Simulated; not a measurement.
# Sb2Pb2Na4, HSE06: a self-consistent calculation at fixed positions

Program: an electronic-structure code (development build), plane waves with its own PAW datasets. The cell is a known structure type with other elements put in, then strained and with its atoms displaced. It was generated, and needn't be a real material.

## Input

Lengths are in Å, energies in eV and positions fractional. Keys for the starting density, mixing and convergence are left out.

```yaml
crystal:
  lattice:
    - [5.131915, 3.877684, -0.233179]
    - [5.134799, -3.881223, -0.008525]
    - [0.15215, 0.173526, -6.265863]
  atoms:
    - { symbol: Sb, position: [0.198886, 0.788573, 0.743483] }
    - { symbol: Sb, position: [0.787289, 0.198291, 0.262991] }
    - { symbol: Pb, position: [0.49581, 0.490649, 0.998641] }
    - { symbol: Pb, position: [0.513017, 0.493812, 0.504001] }
    - { symbol: Na, position: [0.659504, 0.987216, 0.762052] }
    - { symbol: Na, position: [0.351937, 0.022641, 0.24316] }
    - { symbol: Na, position: [0.99092, 0.654786, 0.259186] }
    - { symbol: Na, position: [0.015544, 0.340819, 0.755354] }
kpoints:
  mp_grid: { grid: [2, 2, 2], shift: [0, 0, 0] }
magnetization:
  spin_polarized: false
scf:
  occupations: { method: cold, width: 0.2599 }
hamiltonian:
  pseudopotentials: { kind: paw }
  xc: hse06
basis:
  ecutwfc: 420
```

## Result

The hybrid ran on the mesh above. Its free energy and density were then corrected to a 3×3×3 mesh, by adding the change that a PBE run showed between the two meshes.

- Free energy: -42743.3783 eV per cell, -5342.9223 eV per atom (its zero depends on the PAW datasets)
- Valence electrons: 94
- k-points at the start of the run: 8
- Spin: not polarised

Electrons near each atom are the smooth valence density's integral over a sphere (radii in Å: Sb 1.40, Pb 1.40, Na 1.40). The spheres may overlap, only waves up to 11 Å⁻¹ are summed, and the values aren't ionic charges.

| Atom | Electrons |
|---|---|
| Sb 1 | 13.12 |
| Sb 2 | 13.17 |
| Pb 3 | 12.10 |
| Pb 4 | 12.20 |
| Na 5 | 8.20 |
| Na 6 | 8.19 |
| Na 7 | 8.19 |
| Na 8 | 8.19 |

Long-wave Fourier components of the smooth valence density, as its integral over the cell times exp(-iG·r), in electrons:

| h k l | d, Å | Re | Im |
|---|---|---|---|
| 0 0 1 | 6.253 | -0.78 | 0.44 |
| 0 1 0 | 6.192 | -9.03 | -1.44 |
| 1 0 0 | 6.175 | -9.37 | 0.98 |
| 1 1 0 | 5.129 | 26.5 | 3.31 |
| 1 0 1 | 4.566 | 9.94 | -0.35 |
| 0 1 -1 | 4.436 | 11.7 | 0.68 |
| 0 1 1 | 4.364 | -10.5 | -1.40 |
| 1 0 -1 | 4.240 | -11.6 | -2.42 |
| 1 1 1 | 4.062 | -1.18 | 1.87 |
| 1 1 -1 | 3.876 | -2.49 | -0.19 |
| 1 -1 0 | 3.875 | -13.2 | -1.21 |
| 1 -1 1 | 3.381 | -13.0 | 2.05 |
| 1 -1 -1 | 3.213 | 14.6 | 0.50 |
| 1 2 0 | 3.131 | -24.5 | 0.53 |

This state isn't known to be the ground state.
